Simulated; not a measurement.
# Co2O4, PBE +U: a self-consistent calculation at fixed positions

Program: an electronic-structure code (development build), plane waves with its own PAW datasets. The cell is a known structure type with other elements put in, at an estimated volume. It was generated, and needn't be a real material.

## Input

Lengths are in Å, energies in eV and positions fractional. Keys for the starting density, mixing and convergence are left out.

```yaml
crystal:
  lattice:
    - [4.43716667, 0.0, 0.0]
    - [0.0, 4.43716667, 0.0]
    - [0.0, 0.0, 2.91677895]
  atoms:
    - { symbol: Co, position: [0.0, 0.0, 0.0], spin: 5.0 }
    - { symbol: Co, position: [0.5, 0.5, 0.5], spin: -5.0 }
    - { symbol: O, position: [0.304, 0.304, 0.0] }
    - { symbol: O, position: [0.696, 0.696, 0.0] }
    - { symbol: O, position: [0.804, 0.196, 0.5] }
    - { symbol: O, position: [0.196, 0.804, 0.5] }
kpoints:
  mp_grid: { grid: [4, 4, 6], shift: [0.0, 0.0, 0.5] }
magnetization:
  spin_polarized: true
scf:
  occupations: { method: fermi_dirac, width: 0.0186 }
hamiltonian:
  pseudopotentials: { kind: paw }
  xc: pbe
  hubbard:
    projectors: all-electron-ortho-atomic
    sites: [{ species: Co, l: d, u_eff: 2.43 }]
basis:
  ecutwfc: 420
```

## Result

- Free energy: -12513.9635 eV per cell, -2085.6606 eV per atom (its zero depends on the PAW datasets)
- Energy extrapolated to zero smearing: -12513.9622 eV per cell
- Valence electrons: 58
- k-points at the start of the run: 21
- Spin: collinear
- Total spin moment of the cell: about -2.0 μB

Electrons near each atom are the smooth valence density's integral over a sphere (radii in Å: Co 1.39, O 0.95). The spheres may overlap, only waves up to 11 Å⁻¹ are summed, and the values aren't ionic charges. The spin moments are the program's own, from other spheres that don't overlap.

| Atom | Electrons | Spin moment, μB |
|---|---|---|
| Co 1 | 17.72 | -0.49 |
| Co 2 | 17.72 | -0.48 |
| O 3 | 5.59 | -0.23 |
| O 4 | 5.59 | -0.23 |
| O 5 | 5.59 | -0.23 |
| O 6 | 5.59 | -0.23 |

Long-wave Fourier components of the smooth valence density, as the integral over the cell of the density times exp(-iG·r), in electrons:

| h k l | d, Å | Re | Im |
|---|---|---|---|
| 1 1 0 | 3.138 | 27.2 | 0.00 |
| 1 -1 0 | 3.138 | 27.2 | 0.00 |
| 0 1 1 | 2.437 | 17.0 | 0.00 |
| 0 1 -1 | 2.437 | 17.0 | 0.00 |
| 1 0 1 | 2.437 | 17.0 | 0.00 |
| 1 0 -1 | 2.437 | 17.0 | 0.00 |
| 0 2 0 | 2.219 | 10.2 | 0.00 |
| 2 0 0 | 2.219 | 10.2 | 0.00 |
| 1 1 1 | 2.136 | -11.5 | 0.00 |
| 1 1 -1 | 2.136 | -11.5 | 0.00 |
| 1 -1 1 | 2.136 | 11.5 | 0.00 |
| 1 -1 -1 | 2.136 | 11.5 | 0.00 |
| 1 2 0 | 1.984 | 7.00 | 0.00 |
| 1 -2 0 | 1.984 | -7.00 | 0.00 |

This state isn't known to be the ground state.
